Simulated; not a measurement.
# Te4CdAl2, r2SCAN: a self-consistent calculation at fixed positions

Program: an electronic-structure code (development build), plane waves with its own PAW datasets. The cell matches entry 1537370 of the Crystallography Open Database, at 1.041 times its volume per atom.

## Input

Lengths are in Å, energies in eV and positions fractional. Keys for the starting density, mixing and convergence are left out.

```yaml
crystal:
  lattice:
    - [0.0, 6.092289, 0.0]
    - [6.092289, 0.0, 0.0]
    - [3.046145, 3.046145, -6.187561]
  atoms:
    - { symbol: Te, position: [0.375, 0.375, 0.75] }
    - { symbol: Te, position: [0.625, 0.125, 0.25] }
    - { symbol: Te, position: [0.875, 0.875, 0.75] }
    - { symbol: Te, position: [0.125, 0.625, 0.25] }
    - { symbol: Cd, position: [0.0, 0.0, 0.0] }
    - { symbol: Al, position: [0.75, 0.25, 0.5] }
    - { symbol: Al, position: [0.5, 0.5, 0.0] }
kpoints:
  mp_grid: { grid: [4, 4, 3], shift: [0.5, 0.5, 0.5] }
magnetization:
  spin_polarized: false
scf:
  occupations: { method: gaussian, width: 0.0267 }
  lower_state_search: "off"
hamiltonian:
  pseudopotentials: { kind: paw }
  xc: r2scan
basis:
  ecutwfc: 500
```

## Result

- Free energy: -37331.8079 eV per cell, -5333.1154 eV per atom (its zero depends on the PAW datasets)
- Energy extrapolated to zero smearing: -37331.8079 eV per cell
- Valence electrons: 90
- k-points at the start of the run: 24
- Spin: not polarised

Electrons near each atom are the smooth valence density's integral over a sphere (radii in Å: Te 1.40, Cd 1.40, Al 1.40). The spheres may overlap, only waves up to 11 Å⁻¹ are summed, and the values aren't ionic charges.

| Atom | Electrons |
|---|---|
| Te 1 | 14.24 |
| Te 2 | 14.24 |
| Te 3 | 14.24 |
| Te 4 | 14.24 |
| Cd 5 | 18.95 |
| Al 6 | 1.99 |
| Al 7 | 1.98 |

Long-wave Fourier components of the smooth valence density, as its integral over the cell times exp(-iG·r), in electrons:

| h k l | d, Å | Re | Im |
|---|---|---|---|
| 0 0 1 | 6.188 | 17.9 | 0.00 |
| 0 1 0 | 5.466 | 15.7 | -1.64 |
| 0 1 1 | 5.466 | 15.7 | 1.64 |
| 1 0 0 | 5.466 | 15.7 | 1.64 |
| 1 0 1 | 5.466 | 15.7 | -1.64 |
| 1 -1 0 | 4.308 | 16.0 | 0.00 |
| 1 1 1 | 4.308 | 16.0 | 0.00 |
| 1 1 2 | 3.535 | 16.4 | -42.9 |
| 1 -1 1 | 3.535 | 16.4 | 42.9 |
| 1 -1 -1 | 3.535 | 16.4 | -42.9 |
| 1 1 0 | 3.535 | 16.4 | 42.9 |
| 0 1 2 | 3.416 | 13.9 | -0.55 |
| 1 0 2 | 3.416 | 13.9 | 0.55 |
| 0 1 -1 | 3.416 | 13.9 | 0.55 |

This state isn't known to be the ground state.
